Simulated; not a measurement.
# SmAs, revPBE: a self-consistent calculation at fixed positions

Program: an electronic-structure code (development build), plane waves with its own PAW datasets. The cell is a known structure type with other elements put in, at an estimated volume. It was generated, and needn't be a real material.

## Input

Lengths are in Å, energies in eV and positions fractional. Keys for the starting density, mixing and convergence are left out.

```yaml
crystal:
  lattice:
    - [0.0, 2.929313, 2.929313]
    - [2.929313, 0.0, 2.929313]
    - [2.929313, 2.929313, 0.0]
  atoms:
    - { symbol: Sm, position: [0.0, 0.0, 0.0] }
    - { symbol: As, position: [0.5, 0.5, 0.5] }
kpoints:
  mp_grid: { grid: [5, 5, 5], shift: [0.0, 0.0, 0.0] }
magnetization:
  spin_polarized: false
scf:
  occupations: { method: fermi_dirac, width: 0.0748 }
  lower_state_search: "off"
hamiltonian:
  pseudopotentials: { kind: paw }
  xc: revpbe
basis:
  ecutwfc: 420
```

## Result

- Free energy: -13110.3984 eV per cell, -6555.1992 eV per atom (its zero depends on the PAW datasets)
- Energy extrapolated to zero smearing: -13110.1270 eV per cell
- Valence electrons: 31
- k-points at the start of the run: 10
- Spin: not polarised

Electrons near each atom are the smooth valence density's integral over a sphere (radii in Å: Sm 1.40, As 1.40). The spheres may overlap, only waves up to 11 Å⁻¹ are summed, and the values aren't ionic charges.

| Atom | Electrons |
|---|---|
| Sm 1 | 13.72 |
| As 2 | 14.22 |

Long-wave Fourier components of the smooth valence density, as its integral over the cell times exp(-iG·r), in electrons:

| h k l | d, Å | Re | Im |
|---|---|---|---|
| 0 0 1 | 3.382 | -1.28 | 0.00 |
| 0 1 0 | 3.382 | -1.28 | 0.00 |
| 1 0 0 | 3.382 | -1.28 | 0.00 |
| 1 1 1 | 3.382 | -1.28 | 0.00 |
| 0 1 1 | 2.929 | 18.4 | 0.00 |
| 1 0 1 | 2.929 | 18.4 | 0.00 |
| 1 1 0 | 2.929 | 18.4 | 0.00 |
| 0 1 -1 | 2.071 | 12.8 | 0.00 |
| 1 0 -1 | 2.071 | 12.8 | 0.00 |
| 1 1 2 | 2.071 | 12.8 | 0.00 |
| 1 2 1 | 2.071 | 12.8 | 0.00 |
| 1 -1 0 | 2.071 | 12.8 | 0.00 |
| 2 1 1 | 2.071 | 12.8 | 0.00 |
| 0 1 2 | 1.766 | -2.19 | 0.00 |

A later search on this cell and these settings reached a state 3.0 meV per atom lower, so the state above isn't the ground state.
